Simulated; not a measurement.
# Ni3B6Yb2, PBE: a self-consistent calculation at fixed positions

Program: an electronic-structure code (development build), plane waves with its own PAW datasets. The cell is strained, with displaced atoms. It was generated, and needn't be a real material.

## Input

Lengths are in Å, energies in eV and positions fractional. Keys for the starting density, mixing and convergence are left out.

```yaml
crystal:
  lattice:
    - [3.861659, 4.419175, -0.006736]
    - [3.930114, -4.479857, 0.010889]
    - [-0.001875, 0.007053, -3.448898]
  atoms:
    - { symbol: Ni, position: [0.236339, 0.222396, 0.032513] }
    - { symbol: Ni, position: [0.773073, 0.780501, 0.038378] }
    - { symbol: B, position: [0.392278, 0.065974, 0.513641] }
    - { symbol: B, position: [0.602562, 0.916259, 0.480329] }
    - { symbol: B, position: [0.063244, 0.381928, 0.488467] }
    - { symbol: B, position: [0.923297, 0.619164, 0.534509] }
    - { symbol: B, position: [0.364677, 0.390522, 0.475159] }
    - { symbol: B, position: [0.626711, 0.619503, 0.489375] }
    - { symbol: Yb, position: [0.269633, 0.717238, 0.016611] }
    - { symbol: Yb, position: [0.72591, 0.276749, 0.022384] }
    - { symbol: Ni, position: [0.995475, 0.996199, 0.540278] }
kpoints:
  mp_grid: { grid: [3, 3, 5], shift: [0.5, 0.0, 0.5] }
magnetization:
  spin_polarized: false
scf:
  occupations: { method: fermi_dirac }
  lower_state_search: "off"
hamiltonian:
  pseudopotentials: { kind: paw }
  xc: pbe
basis:
  ecutwfc: 420
```

## Result

- Free energy: -46048.7698 eV per cell, -4186.2518 eV per atom (its zero depends on the PAW datasets)
- Energy extrapolated to zero smearing: -46048.6003 eV per cell
- Valence electrons: 120
- k-points at the start of the run: 23
- Spin: not polarised

Electrons near each atom are the smooth valence density's integral over a sphere (radii in Å: Ni 1.38, B 1.15, Yb 1.40). The spheres may overlap, only waves up to 11 Å⁻¹ are summed, and the values aren't ionic charges.

| Atom | Electrons |
|---|---|
| Ni 1 | 18.21 |
| Ni 2 | 18.28 |
| B 3 | 3.06 |
| B 4 | 3.20 |
| B 5 | 3.08 |
| B 6 | 3.11 |
| B 7 | 3.14 |
| B 8 | 3.21 |
| Yb 9 | 22.17 |
| Yb 10 | 22.15 |
| Ni 11 | 17.90 |

Long-wave Fourier components of the smooth valence density, as its integral over the cell times exp(-iG·r), in electrons:

| h k l | d, Å | Re | Im |
|---|---|---|---|
| 0 1 0 | 5.907 | 11.8 | 0.57 |
| 1 0 0 | 5.817 | 11.8 | 0.31 |
| 1 -1 0 | 4.449 | 10.4 | -0.13 |
| 1 1 0 | 3.896 | 16.4 | 2.72 |
| 0 0 1 | 3.449 | 39.4 | -7.37 |
| 0 1 -1 | 2.983 | -12.3 | -3.82 |
| 0 1 1 | 2.974 | -13.1 | 2.35 |
| 1 0 1 | 2.969 | -12.1 | 2.95 |
| 1 0 -1 | 2.964 | -13.8 | -4.42 |
| 0 2 0 | 2.954 | -39.6 | 0.13 |
| 2 0 0 | 2.909 | -41.4 | 1.59 |
| 1 -2 0 | 2.786 | 32.0 | -0.92 |
| 2 -1 0 | 2.758 | 26.3 | 0.37 |
| 1 -1 1 | 2.731 | -16.4 | 0.17 |

This state isn't known to be the ground state.
